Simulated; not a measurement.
# FHg, a composed functional: a self-consistent calculation at fixed positions

Program: an electronic-structure code (development build), plane waves with its own PAW datasets. The cell is a known structure type with other elements put in, at an estimated volume. It was generated, and needn't be a real material.

## Input

Lengths are in Å, energies in eV and positions fractional. Keys for the starting density, mixing and convergence are left out.

```yaml
crystal:
  lattice:
    - [3.30465, 0.0, 0.0]
    - [0.0, 3.30465, 0.0]
    - [0.0, 0.0, 3.30465]
  atoms:
    - { symbol: F, position: [0.5, 0.5, 0.5] }
    - { symbol: Hg, position: [0.0, 0.0, 0.0] }
kpoints:
  mp_grid: { grid: [5, 5, 5], shift: [0.5, 0.5, 0.5] }
magnetization:
  spin_polarized: false
scf:
  occupations: { method: fermi_dirac, width: 0.1163 }
  lower_state_search: "off"
hamiltonian:
  pseudopotentials: { kind: paw }
  xc: { exchange: rpw86, correlation: pbe }
basis:
  ecutwfc: 420
```

## Result

- Free energy: -14708.8299 eV per cell, -7354.4150 eV per atom (its zero depends on the PAW datasets)
- Energy extrapolated to zero smearing: -14708.8055 eV per cell
- Valence electrons: 27
- k-points at the start of the run: 10
- Spin: not polarised

Electrons near each atom are the smooth valence density's integral over a sphere (radii in Å: F 0.96, Hg 1.40). The spheres may overlap, only waves up to 11 Å⁻¹ are summed, and the values aren't ionic charges.

| Atom | Electrons |
|---|---|
| F 1 | 6.57 |
| Hg 2 | 18.26 |

Long-wave Fourier components of the smooth valence density, as its integral over the cell times exp(-iG·r), in electrons:

| h k l | d, Å | Re | Im |
|---|---|---|---|
| 0 0 1 | 3.305 | 7.64 | 0.00 |
| 0 1 0 | 3.305 | 7.64 | 0.00 |
| 1 0 0 | 3.305 | 7.64 | 0.00 |
| 0 1 1 | 2.337 | 14.3 | 0.00 |
| 0 1 -1 | 2.337 | 14.3 | 0.00 |
| 1 0 1 | 2.337 | 14.3 | 0.00 |
| 1 0 -1 | 2.337 | 14.3 | 0.00 |
| 1 1 0 | 2.337 | 14.3 | 0.00 |
| 1 -1 0 | 2.337 | 14.3 | 0.00 |
| 1 1 1 | 1.908 | 3.53 | 0.00 |
| 1 1 -1 | 1.908 | 3.53 | 0.00 |
| 1 -1 1 | 1.908 | 3.53 | 0.00 |
| 1 -1 -1 | 1.908 | 3.53 | 0.00 |
| 0 0 2 | 1.652 | 8.55 | 0.00 |

This state isn't known to be the ground state.
